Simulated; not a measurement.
# Mo2B4, PBE +U: a self-consistent calculation at fixed positions

Program: an electronic-structure code (development build), plane waves with its own PAW datasets. The cell matches entry 1510763 of the Crystallography Open Database, at 0.970 times its volume per atom.

## Input

Lengths are in Å, energies in eV and positions fractional. Keys for the starting density, mixing and convergence are left out.

```yaml
crystal:
  lattice:
    - [1.50407382, 2.60513109, 0.0]
    - [-1.50407382, 2.60513109, 3.02398521]
    - [3.00814765, 0.0, 3.02398521]
  atoms:
    - { symbol: Mo, position: [0.0, 0.0, 0.0] }
    - { symbol: Mo, position: [0.5, 0.5, 0.5] }
    - { symbol: B, position: [0.25, 0.4167, 0.0833] }
    - { symbol: B, position: [0.75, 0.9167, 0.5833] }
    - { symbol: B, position: [0.24995, 0.08335, 0.41665] }
    - { symbol: B, position: [0.74995, 0.58335, 0.91665] }
kpoints:
  mp_grid: { grid: [7, 5, 5], shift: [0.0, 0.5, 0.5] }
magnetization:
  spin_polarized: false
scf:
  occupations: { method: fermi_dirac }
hamiltonian:
  pseudopotentials: { kind: paw }
  xc: pbe
  hubbard:
    projectors: all-electron-ortho-atomic
    sites: [{ species: Mo, l: d, u_eff: 3.96 }]
basis:
  ecutwfc: 420
```

## Result

- Free energy: -10526.9088 eV per cell, -1754.4848 eV per atom (its zero depends on the PAW datasets)
- Energy extrapolated to zero smearing: -10526.8714 eV per cell
- Valence electrons: 40
- k-points at the start of the run: 88
- Spin: not polarised

Electrons near each atom are the smooth valence density's integral over a sphere (radii in Å: Mo 1.40, B 1.15). The spheres may overlap, only waves up to 11 Å⁻¹ are summed, and the values aren't ionic charges.

| Atom | Electrons |
|---|---|
| Mo 1 | 13.46 |
| Mo 2 | 13.46 |
| B 3 | 3.74 |
| B 4 | 3.74 |
| B 5 | 3.74 |
| B 6 | 3.74 |

Eigenvalues of the Hubbard occupation matrices (for one spin):

- Mo 1 4d: 0.49 0.53 0.53 0.54 0.54
- Mo 2 4d: 0.49 0.53 0.53 0.54 0.54

Long-wave Fourier components of the smooth valence density, as its integral over the cell times exp(-iG·r), in electrons:

| h k l | d, Å | Re | Im |
|---|---|---|---|
| 0 1 1 | 3.024 | 9.93 | 0.00 |
| 0 1 -1 | 2.605 | 10.9 | 0.00 |
| 1 0 1 | 2.605 | 10.9 | 0.00 |
| 1 1 0 | 2.605 | 10.9 | 0.00 |
| 0 0 2 | 1.974 | 9.56 | 0.00 |
| 0 2 0 | 1.974 | 9.56 | 0.00 |
| 1 -1 0 | 1.974 | 9.55 | 0.00 |
| 1 1 2 | 1.974 | 9.55 | 0.00 |
| 1 0 -1 | 1.974 | 9.55 | 0.00 |
| 1 2 1 | 1.974 | 9.55 | 0.00 |
| 0 2 2 | 1.512 | 4.83 | 0.00 |
| 1 -1 2 | 1.504 | 4.58 | 0.00 |
| 1 2 -1 | 1.504 | 4.58 | 0.00 |
| 2 1 1 | 1.504 | 4.56 | 0.00 |

This state isn't known to be the ground state.
